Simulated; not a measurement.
# Pd3S4Cs2, a composed functional: a self-consistent calculation at fixed positions

Program: an electronic-structure code (development build), plane waves with its own PAW datasets. The cell is a known structure type with other elements put in, at an estimated volume. It was generated, and needn't be a real material.

## Input

Lengths are in Å, energies in eV and positions fractional. Keys for the starting density, mixing and convergence are left out.

```yaml
crystal:
  lattice:
    - [-5.474416, 0.0, 3.221134]
    - [5.474416, 0.0, 3.221134]
    - [0.0, 6.855622, 3.221134]
  atoms:
    - { symbol: Pd, position: [0.0, 0.0, 0.0] }
    - { symbol: S, position: [0.719, 0.049, 0.232] }
    - { symbol: S, position: [0.281, 0.951, 0.768] }
    - { symbol: S, position: [0.951, 0.281, 0.768] }
    - { symbol: S, position: [0.049, 0.719, 0.232] }
    - { symbol: Pd, position: [0.0, 0.5, 0.0] }
    - { symbol: Pd, position: [0.5, 0.0, 0.0] }
    - { symbol: Cs, position: [0.658, 0.658, 0.684] }
    - { symbol: Cs, position: [0.342, 0.342, 0.316] }
kpoints:
  mp_grid: { grid: [4, 4, 3], shift: [0.5, 0.5, 0.0] }
magnetization:
  spin_polarized: false
scf:
  occupations: { method: fermi_dirac }
  lower_state_search: "off"
hamiltonian:
  pseudopotentials: { kind: paw }
  xc: { exchange: { rpw86: 0.64, slater: 0.36 }, correlation: pbesol }
total_charge: 1
basis:
  ecutwfc: 420
```

## Result

- Free energy: -35702.5369 eV per cell, -3966.9485 eV per atom (its zero depends on the PAW datasets)
- Energy extrapolated to zero smearing: -35702.4223 eV per cell
- Valence electrons: 95
- k-points at the start of the run: 16
- Spin: not polarised

Electrons near each atom are the smooth valence density's integral over a sphere (radii in Å: Pd 1.40, S 1.32, Cs 1.40). The spheres may overlap, only waves up to 11 Å⁻¹ are summed, and the values aren't ionic charges.

| Atom | Electrons |
|---|---|
| Pd 1 | 17.29 |
| S 2 | 5.21 |
| S 3 | 5.21 |
| S 4 | 5.21 |
| S 5 | 5.21 |
| Pd 6 | 17.21 |
| Pd 7 | 17.21 |
| Cs 8 | 6.63 |
| Cs 9 | 6.63 |

Long-wave Fourier components of the smooth valence density, as its integral over the cell times exp(-iG·r), in electrons:

| h k l | d, Å | Re | Im |
|---|---|---|---|
| 0 0 1 | 6.856 | 45.8 | 0.00 |
| 1 -1 0 | 5.474 | -12.3 | 0.00 |
| 0 1 0 | 5.146 | 15.7 | 0.00 |
| 0 1 1 | 5.146 | 15.7 | 0.00 |
| 1 0 0 | 5.146 | 15.7 | 0.00 |
| 1 0 1 | 5.146 | 15.7 | 0.00 |
| 1 -1 -1 | 4.278 | -19.1 | 0.00 |
| 1 -1 1 | 4.278 | -19.1 | 0.00 |
| 0 1 2 | 3.529 | 16.9 | 0.00 |
| 0 1 -1 | 3.529 | 16.9 | 0.00 |
| 1 0 2 | 3.529 | 16.9 | 0.00 |
| 1 0 -1 | 3.529 | 16.9 | 0.00 |
| 0 0 2 | 3.428 | 20.8 | 0.00 |
| 1 1 1 | 3.221 | 6.02 | 0.00 |

This state isn't known to be the ground state.
